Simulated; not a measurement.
# NEr, a composed functional: a self-consistent calculation at fixed positions

Program: an electronic-structure code (development build), plane waves with its own PAW datasets. The cell matches entry 1527646 of the Crystallography Open Database, at 1.036 times its volume per atom.

## Input

Lengths are in Å, energies in eV and positions fractional. Keys for the starting density, mixing and convergence are left out.

```yaml
crystal:
  lattice:
    - [0.0, 2.452938, 2.452938]
    - [2.452938, 0.0, 2.452938]
    - [2.452938, 2.452938, 0.0]
  atoms:
    - { symbol: "N", position: [0.5, 0.5, 0.5] }
    - { symbol: Er, position: [0.0, 0.0, 0.0] }
kpoints:
  mp_grid: { grid: [6, 6, 6], shift: [0.0, 0.0, 0.0] }
magnetization:
  spin_polarized: false
scf:
  occupations: { method: fermi_dirac }
  lower_state_search: "off"
hamiltonian:
  pseudopotentials: { kind: paw }
  xc: { exchange: { b88: 0.11, slater: 0.89 }, correlation: pbesol }
basis:
  ecutwfc: 420
```

## Result

- Free energy: -12206.5259 eV per cell, -6103.2630 eV per atom (its zero depends on the PAW datasets)
- Energy extrapolated to zero smearing: -12206.2847 eV per cell
- Valence electrons: 27
- k-points at the start of the run: 16
- Spin: not polarised

Electrons near each atom are the smooth valence density's integral over a sphere (radii in Å: N 1.02, Er 1.40). The spheres may overlap, only waves up to 11 Å⁻¹ are summed, and the values aren't ionic charges.

| Atom | Electrons |
|---|---|
| N 1 | 4.68 |
| Er 2 | 20.09 |

Long-wave Fourier components of the smooth valence density, as its integral over the cell times exp(-iG·r), in electrons:

| h k l | d, Å | Re | Im |
|---|---|---|---|
| 0 0 1 | 2.832 | 10.7 | 0.00 |
| 0 1 0 | 2.832 | 10.7 | 0.00 |
| 1 0 0 | 2.832 | 10.7 | 0.00 |
| 1 1 1 | 2.832 | 10.7 | 0.00 |
| 0 1 1 | 2.453 | 15.2 | 0.00 |
| 1 0 1 | 2.453 | 15.2 | 0.00 |
| 1 1 0 | 2.453 | 15.2 | 0.00 |
| 0 1 -1 | 1.734 | 9.86 | 0.00 |
| 1 0 -1 | 1.734 | 9.86 | 0.00 |
| 1 1 2 | 1.734 | 9.86 | 0.00 |
| 1 2 1 | 1.734 | 9.86 | 0.00 |
| 1 -1 0 | 1.734 | 9.86 | 0.00 |
| 2 1 1 | 1.734 | 9.86 | 0.00 |
| 0 1 2 | 1.479 | 5.54 | 0.00 |

This state isn't known to be the ground state.
